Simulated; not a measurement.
# InRb, a composed functional: a self-consistent calculation at fixed positions

Program: an electronic-structure code (development build), plane waves with its own PAW datasets. The cell is a known structure type with other elements put in, at an estimated volume. It was generated, and needn't be a real material.

## Input

Lengths are in Å, energies in eV and positions fractional. Keys for the starting density, mixing and convergence are left out.

```yaml
crystal:
  lattice:
    - [2.002573, 3.468554, 0.0]
    - [-2.002573, 3.468554, 0.0]
    - [0.0, -2.312369, 4.858502]
  atoms:
    - { symbol: In, position: [0.5, 0.5, 0.5] }
    - { symbol: Rb, position: [0.0, 0.0, 0.0] }
kpoints:
  mp_grid: { grid: [5, 5, 4], shift: [0.0, 0.0, 0.5] }
magnetization:
  spin_polarized: false
scf:
  occupations: { method: gaussian, width: 0.0106 }
  lower_state_search: "off"
hamiltonian:
  pseudopotentials: { kind: paw }
  xc: { exchange: { b88: 0.67, slater: 0.33 }, correlation: lyp }
basis:
  ecutwfc: 420
```

## Result

- Free energy: -8771.4067 eV per cell, -4385.7034 eV per atom (its zero depends on the PAW datasets)
- Energy extrapolated to zero smearing: -8771.4067 eV per cell
- Valence electrons: 22
- k-points at the start of the run: 30
- Spin: not polarised

Electrons near each atom are the smooth valence density's integral over a sphere (radii in Å: In 1.40, Rb 1.40). The spheres may overlap, only waves up to 11 Å⁻¹ are summed, and the values aren't ionic charges.

| Atom | Electrons |
|---|---|
| In 1 | 11.44 |
| Rb 2 | 7.53 |

Long-wave Fourier components of the smooth valence density, as its integral over the cell times exp(-iG·r), in electrons:

| h k l | d, Å | Re | Im |
|---|---|---|---|
| 0 0 1 | 4.859 | -3.99 | 0.00 |
| 1 1 -1 | 3.374 | -3.53 | 0.00 |
| 0 1 0 | 3.374 | -3.54 | 0.00 |
| 1 0 0 | 3.374 | -3.54 | 0.00 |
| 0 1 -1 | 3.132 | 12.2 | 0.00 |
| 1 0 -1 | 3.132 | 12.2 | 0.00 |
| 1 1 0 | 3.132 | 12.2 | 0.00 |
| 0 1 1 | 2.512 | 9.46 | 0.00 |
| 1 0 1 | 2.512 | 9.46 | 0.00 |
| 1 1 -2 | 2.512 | 9.47 | 0.00 |
| 0 0 2 | 2.429 | 9.01 | 0.00 |
| 0 1 -2 | 2.232 | -2.95 | 0.00 |
| 1 0 -2 | 2.232 | -2.95 | 0.00 |
| 1 1 1 | 2.232 | -2.94 | 0.00 |

This state isn't known to be the ground state.
